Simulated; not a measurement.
# AuMg2Sm, PBE +U: a self-consistent calculation at fixed positions

Program: an electronic-structure code (development build), plane waves with its own PAW datasets. The cell is a known structure type with other elements put in, then strained and with its atoms displaced. It was generated, and needn't be a real material.

## Input

Lengths are in Å, energies in eV and positions fractional. Keys for the starting density, mixing and convergence are left out.

```yaml
crystal:
  lattice:
    - [0.03659, 3.587026, 3.568739]
    - [3.591076, -0.002979, 3.608309]
    - [3.586712, 3.622232, 0.001384]
  atoms:
    - { symbol: Au, position: [0.07396, 0.965866, 0.001176] }
    - { symbol: Mg, position: [0.239026, 0.269955, 0.259729] }
    - { symbol: Mg, position: [0.714141, 0.765633, 0.816943] }
    - { symbol: Sm, position: [0.476063, 0.495503, 0.54879] }
kpoints:
  mp_grid: { grid: [5, 4, 4], shift: [0.0, 0.0, 0.5] }
magnetization:
  spin_polarized: false
scf:
  occupations: { method: fermi_dirac, width: 0.0209 }
hamiltonian:
  pseudopotentials: { kind: paw }
  xc: pbe
  hubbard:
    projectors: all-electron-ortho-atomic
    sites: [{ species: Sm, l: f, u_eff: 5.48 }]
basis:
  ecutwfc: 420
```

## Result

- Free energy: -25236.5015 eV per cell, -6309.1254 eV per atom (its zero depends on the PAW datasets)
- Energy extrapolated to zero smearing: -25236.4988 eV per cell
- Valence electrons: 55
- k-points at the start of the run: 40
- Spin: not polarised

Electrons near each atom are the smooth valence density's integral over a sphere (radii in Å: Au 1.40, Mg 1.40, Sm 1.40). The spheres may overlap, only waves up to 11 Å⁻¹ are summed, and the values aren't ionic charges.

| Atom | Electrons |
|---|---|
| Au 1 | 17.77 |
| Mg 2 | 8.95 |
| Mg 3 | 9.00 |
| Sm 4 | 13.88 |

Eigenvalues of the Hubbard occupation matrices (for one spin):

- Sm 4 4f: 0.00 0.00 0.00 0.00 0.97 0.97 0.98

Long-wave Fourier components of the smooth valence density, as its integral over the cell times exp(-iG·r), in electrons:

| h k l | d, Å | Re | Im |
|---|---|---|---|
| 0 1 0 | 4.161 | 2.89 | 2.84 |
| 1 1 1 | 4.157 | 1.64 | -2.02 |
| 0 0 1 | 4.154 | 6.77 | 2.61 |
| 1 0 0 | 4.100 | 0.76 | -8.42 |
| 1 0 1 | 3.606 | 6.97 | -6.33 |
| 1 1 0 | 3.587 | 7.85 | -2.07 |
| 0 1 1 | 3.570 | 8.76 | 5.18 |
| 0 1 -1 | 2.557 | 29.4 | 6.26 |
| 1 1 2 | 2.549 | 27.6 | -11.1 |
| 1 2 1 | 2.545 | 29.5 | -5.23 |
| 2 1 1 | 2.530 | 27.6 | -7.03 |
| 1 -1 0 | 2.526 | 27.4 | -1.90 |
| 1 0 -1 | 2.516 | 26.8 | 3.68 |
| 1 0 2 | 2.181 | -1.51 | 0.10 |

This state isn't known to be the ground state.
